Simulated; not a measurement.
# Si2Ru2La2, PBE: a self-consistent calculation at fixed positions

Program: an electronic-structure code (development build), plane waves with its own PAW datasets. The cell is a crystal's, with a point defect. It was generated, and needn't be a real material.

## Input

Lengths are in Å, energies in eV and positions fractional. Keys for the starting density, mixing and convergence are left out.

```yaml
crystal:
  lattice:
    - [4.371945, 0.000636, -0.003628]
    - [0.000636, 4.375857, 0.004902]
    - [-0.005798, 0.007835, 6.967317]
  atoms:
    - { symbol: Si, position: [0.276818, 0.28673, 0.176984] }
    - { symbol: Ru, position: [0.74373, 0.740957, 0.805165] }
    - { symbol: Si, position: [0.776351, 0.221533, 0.999658] }
    - { symbol: Ru, position: [0.231409, 0.710177, 0.015335] }
    - { symbol: La, position: [0.24242, 0.258983, 0.680072] }
    - { symbol: La, position: [0.807137, 0.740929, 0.330312] }
kpoints:
  mp_grid: { grid: [4, 4, 3], shift: [0.5, 0.0, 0.5] }
magnetization:
  spin_polarized: false
scf:
  occupations: { method: fermi_dirac }
  lower_state_search: "off"
hamiltonian:
  pseudopotentials: { kind: paw }
  xc: pbe
basis:
  ecutwfc: 420
```

## Result

- Free energy: -25530.6416 eV per cell, -4255.1069 eV per atom (its zero depends on the PAW datasets)
- Energy extrapolated to zero smearing: -25530.5416 eV per cell
- Valence electrons: 62
- k-points at the start of the run: 24
- Spin: not polarised

Electrons near each atom are the smooth valence density's integral over a sphere (radii in Å: Si 1.40, Ru 1.40, La 1.40). The spheres may overlap, only waves up to 11 Å⁻¹ are summed, and the values aren't ionic charges.

| Atom | Electrons |
|---|---|
| Si 1 | 3.71 |
| Ru 2 | 15.14 |
| Si 3 | 3.42 |
| Ru 4 | 15.36 |
| La 5 | 8.25 |
| La 6 | 8.27 |

Long-wave Fourier components of the smooth valence density, as its integral over the cell times exp(-iG·r), in electrons:

| h k l | d, Å | Re | Im |
|---|---|---|---|
| 0 0 1 | 6.967 | 15.9 | 9.66 |
| 0 1 0 | 4.376 | -4.70 | 20.3 |
| 1 0 0 | 4.372 | 3.58 | -0.30 |
| 0 1 1 | 3.709 | -4.13 | 12.1 |
| 1 0 -1 | 3.706 | 4.33 | -4.90 |
| 0 1 -1 | 3.702 | -1.20 | 12.0 |
| 1 0 1 | 3.700 | -3.70 | -8.36 |
| 0 0 2 | 3.484 | -3.27 | 3.88 |
| 1 1 0 | 3.093 | -8.76 | 4.50 |
| 1 -1 0 | 3.092 | 8.17 | 0.42 |
| 1 -1 -1 | 2.829 | -8.22 | -6.94 |
| 1 1 1 | 2.828 | 11.5 | -6.19 |
| 1 1 -1 | 2.827 | 6.76 | 11.6 |
| 1 -1 1 | 2.824 | -10.7 | 11.1 |

This state isn't known to be the ground state.
